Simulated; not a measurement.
# Yb2O2Se, PBE +U with spin-orbit coupling: a self-consistent calculation at fixed positions

Program: an electronic-structure code (development build), plane waves with its own PAW datasets. The cell is a known structure type with other elements put in, at an estimated volume. It was generated, and needn't be a real material.

## Input

Lengths are in Å, energies in eV and positions fractional. Keys for the starting density, mixing and convergence are left out.

```yaml
crystal:
  lattice:
    - [1.867897, 3.235289, 0.0]
    - [-1.867897, 3.235289, 0.0]
    - [0.0, 0.0, 6.539016]
  atoms:
    - { symbol: Yb, position: [0.3333, 0.3334, 0.29], spin: 1, spin_axis: [0.0, 0.0, 1.0] }
    - { symbol: Yb, position: [0.6667, 0.6666, 0.71], spin: -1, spin_axis: [0.0, 0.0, 1.0] }
    - { symbol: O, position: [0.3333, 0.3334, 0.62] }
    - { symbol: O, position: [0.6667, 0.6666, 0.38] }
    - { symbol: Se, position: [0.0, 0.0, 0.0] }
kpoints:
  mp_grid: { grid: [6, 6, 3], shift: [0.0, 0.0, 0.5] }
magnetization:
  noncollinear: true
  spin_orbit: true
scf:
  occupations: { method: fermi_dirac }
hamiltonian:
  pseudopotentials: { kind: paw_fr }
  xc: pbe
  hubbard:
    projectors: all-electron-ortho-atomic
    sites: [{ species: Yb, l: f, u_eff: 3.29 }]
basis:
  ecutwfc: 420
```

## Result

- Free energy: -34233.4667 eV per cell, -6846.6933 eV per atom (its zero depends on the PAW datasets)
- Energy extrapolated to zero smearing: -34233.4419 eV per cell
- Valence electrons: 76
- k-points at the start of the run: 57
- Spin: spinor wavefunctions
- Total spin moment of the cell: about (0.0, 0.0, 0.0) μB

Electrons near each atom are the smooth valence density's integral over a sphere (radii in Å: Yb 1.40, O 0.95, Se 1.40). The spheres may overlap, only waves up to 11 Å⁻¹ are summed, and the values aren't ionic charges. The spin moments are the program's own, under a smooth weight round each atom that overlaps its neighbours', so an atom can show some of a neighbour's spin and they needn't add up to the total.

| Atom | Electrons | Spin moment (x, y, z), μB |
|---|---|---|
| Yb 1 | 22.14 | 0.00, 0.00, 0.15 |
| Yb 2 | 22.14 | 0.00, 0.00, -0.15 |
| O 3 | 5.77 | 0.00, 0.00, 0.00 |
| O 4 | 5.77 | 0.00, 0.00, 0.00 |
| Se 5 | 15.29 | 0.00, 0.00, 0.00 |

Eigenvalues of the Hubbard occupation matrices (spin and orbital together):

- Yb 1 4f: 0.11 1.00 1.00 1.00 1.00 1.00 1.00 1.00 1.00 1.00 1.00 1.00 1.00 1.00
- Yb 2 4f: 0.11 1.00 1.00 1.00 1.00 1.00 1.00 1.00 1.00 1.00 1.00 1.00 1.00 1.00

Long-wave Fourier components of the smooth valence density, as the integral over the cell of the density times exp(-iG·r), in electrons:

| h k l | d, Å | Re | Im |
|---|---|---|---|
| 0 0 1 | 6.539 | -4.40 | 0.00 |
| 0 0 2 | 3.269 | -17.8 | 0.00 |
| 0 1 0 | 3.235 | -10.4 | 0.00 |
| 1 0 0 | 3.235 | -10.4 | 0.00 |
| 1 1 0 | 3.235 | -10.4 | 0.00 |
| 0 1 1 | 2.900 | -3.49 | 0.00 |
| 0 1 -1 | 2.900 | 39.4 | 0.00 |
| 1 0 1 | 2.900 | -3.51 | 0.00 |
| 1 0 -1 | 2.900 | 39.4 | 0.00 |
| 1 1 1 | 2.900 | 39.4 | 0.00 |
| 1 1 -1 | 2.900 | -3.51 | 0.00 |
| 0 1 2 | 2.300 | 25.4 | 0.00 |
| 0 1 -2 | 2.300 | 15.5 | 0.00 |
| 1 0 2 | 2.300 | 25.4 | 0.00 |

This state isn't known to be the ground state.
